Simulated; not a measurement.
# Li4O8Ga4, RPBE: a self-consistent calculation at fixed positions

Program: an electronic-structure code (development build), plane waves with its own PAW datasets. The cell is strained, with displaced atoms. It was generated, and needn't be a real material.

## Input

Lengths are in Å, energies in eV and positions fractional. Keys for the starting density, mixing and convergence are left out.

```yaml
crystal:
  lattice:
    - [5.332839, 0.057333, -0.183039]
    - [0.067663, 6.380827, 0.063398]
    - [-0.169807, 0.049836, 4.915684]
  atoms:
    - { symbol: Li, position: [0.427534, 0.135656, 0.518646] }
    - { symbol: Li, position: [0.567853, 0.876489, 0.003484] }
    - { symbol: Li, position: [0.099101, 0.628964, 0.991576] }
    - { symbol: Li, position: [0.927696, 0.359452, 0.504792] }
    - { symbol: O, position: [0.063559, 0.111756, 0.376488] }
    - { symbol: O, position: [0.923648, 0.885669, 0.880075] }
    - { symbol: O, position: [0.434238, 0.608392, 0.867004] }
    - { symbol: O, position: [0.567294, 0.382843, 0.357935] }
    - { symbol: Ga, position: [0.080783, 0.13967, 0.004296] }
    - { symbol: Ga, position: [0.916575, 0.86767, 0.498169] }
    - { symbol: Ga, position: [0.43556, 0.622927, 0.510162] }
    - { symbol: Ga, position: [0.587443, 0.377501, 0.996778] }
    - { symbol: O, position: [0.402514, 0.146491, 0.90382] }
    - { symbol: O, position: [0.603209, 0.883079, 0.38783] }
    - { symbol: O, position: [0.090608, 0.639883, 0.376916] }
    - { symbol: O, position: [0.912814, 0.368034, 0.89658] }
kpoints:
  mp_grid: { grid: [4, 3, 4], shift: [0.0, 0.5, 0.0] }
magnetization:
  spin_polarized: false
scf:
  occupations: { method: fermi_dirac }
  lower_state_search: "off"
hamiltonian:
  pseudopotentials: { kind: paw }
  xc: rpbe
basis:
  ecutwfc: 420
```

## Result

- Free energy: -20540.2361 eV per cell, -1283.7648 eV per atom (its zero depends on the PAW datasets)
- Energy extrapolated to zero smearing: -20540.2361 eV per cell
- Valence electrons: 112
- k-points at the start of the run: 26
- Spin: not polarised

Electrons near each atom are the smooth valence density's integral over a sphere (radii in Å: Li 1.40, O 0.95, Ga 1.40). The spheres may overlap, only waves up to 11 Å⁻¹ are summed, and the values aren't ionic charges.

| Atom | Electrons |
|---|---|
| Li 1 | 3.72 |
| Li 2 | 3.72 |
| Li 3 | 3.87 |
| Li 4 | 3.72 |
| O 5 | 5.80 |
| O 6 | 5.75 |
| O 7 | 5.89 |
| O 8 | 5.82 |
| Ga 9 | 13.57 |
| Ga 10 | 13.67 |
| Ga 11 | 13.23 |
| Ga 12 | 13.83 |
| O 13 | 5.81 |
| O 14 | 5.81 |
| O 15 | 5.76 |
| O 16 | 5.85 |

Long-wave Fourier components of the smooth valence density, as the integral over the cell of the density times exp(-iG·r), in electrons:

| h k l | d, Å | Re | Im |
|---|---|---|---|
| 0 1 0 | 6.379 | -1.03 | -1.28 |
| 1 0 0 | 5.322 | -0.17 | 1.70 |
| 0 0 1 | 4.906 | 1.11 | -0.39 |
| 1 1 0 | 4.132 | 21.3 | 0.32 |
| 1 -1 0 | 4.042 | 23.7 | 0.49 |
| 0 1 1 | 3.929 | -1.77 | -27.1 |
| 0 1 -1 | 3.850 | -1.06 | -24.0 |
| 1 0 -1 | 3.738 | -0.23 | -0.02 |
| 1 0 1 | 3.489 | 0.77 | -2.46 |
| 1 -1 -1 | 3.226 | -0.31 | -11.3 |
| 1 1 -1 | 3.225 | -1.14 | -11.9 |
| 0 2 0 | 3.189 | -1.93 | 0.41 |
| 1 1 1 | 3.100 | 0.72 | -10.9 |
| 1 -1 1 | 3.023 | -2.12 | -9.49 |

This state isn't known to be the ground state.
